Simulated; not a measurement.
# Ge2Pt2Ce2, r2SCAN: a self-consistent calculation at fixed positions

Program: an electronic-structure code (development build), plane waves with its own PAW datasets. The cell is a known structure type with other elements put in, at an estimated volume. It was generated, and needn't be a real material.

## Input

Lengths are in Å, energies in eV and positions fractional. Keys for the starting density, mixing and convergence are left out.

```yaml
crystal:
  lattice:
    - [2.174151, 3.765736, 0.0]
    - [-2.174151, 3.765736, 0.0]
    - [0.0, 0.0, 7.736726]
  atoms:
    - { symbol: Ge, position: [0.3333, 0.3334, 0.2289] }
    - { symbol: Ge, position: [0.6666, 0.6667, 0.7289] }
    - { symbol: Pt, position: [0.3333, 0.3334, 0.77] }
    - { symbol: Pt, position: [0.6666, 0.6667, 0.27] }
    - { symbol: Ce, position: [0.0, 0.0, 0.0042] }
    - { symbol: Ce, position: [0.0, 0.0, 0.5042] }
kpoints:
  mp_grid: { grid: [5, 5, 3], shift: [0.0, 0.0, 0.5] }
magnetization:
  spin_polarized: false
scf:
  occupations: { method: fermi_dirac }
  lower_state_search: standard
hamiltonian:
  pseudopotentials: { kind: paw }
  xc: r2scan
basis:
  ecutwfc: 500
```

## Result

- Free energy: -46865.6224 eV per cell, -7810.9371 eV per atom (its zero depends on the PAW datasets)
- Energy extrapolated to zero smearing: -46865.5302 eV per cell
- Valence electrons: 88
- k-points at the start of the run: 24
- Spin: not polarised

Electrons near each atom are the smooth valence density's integral over a sphere (radii in Å: Ge 1.40, Pt 1.40, Ce 1.40). The spheres may overlap, only waves up to 11 Å⁻¹ are summed, and the values aren't ionic charges.

| Atom | Electrons |
|---|---|
| Ge 1 | 13.28 |
| Ge 2 | 13.28 |
| Pt 3 | 17.15 |
| Pt 4 | 17.15 |
| Ce 5 | 9.28 |
| Ce 6 | 9.28 |

Long-wave Fourier components of the smooth valence density, as the integral over the cell of the density times exp(-iG·r), in electrons:

| h k l | d, Å | Re | Im |
|---|---|---|---|
| 0 0 2 | 3.868 | -33.9 | 0.06 |
| 0 1 0 | 3.766 | -11.4 | 0.01 |
| 1 0 0 | 3.766 | -11.4 | -0.01 |
| 1 1 0 | 3.766 | -11.4 | 0.00 |
| 0 1 1 | 3.386 | 2.96 | -5.05 |
| 0 1 -1 | 3.386 | -2.96 | -5.05 |
| 1 0 1 | 3.386 | 2.96 | -5.05 |
| 1 0 -1 | 3.386 | -2.96 | -5.05 |
| 1 1 1 | 3.386 | -2.96 | 5.05 |
| 1 1 -1 | 3.386 | 2.96 | 5.05 |
| 0 1 2 | 2.698 | 25.5 | -0.40 |
| 0 1 -2 | 2.698 | 25.5 | 0.39 |
| 1 0 2 | 2.698 | 25.5 | -0.39 |
| 1 0 -2 | 2.698 | 25.5 | 0.40 |

This state isn't known to be the ground state. Spin polarisation was switched off, and a magnetic state may lie much lower.
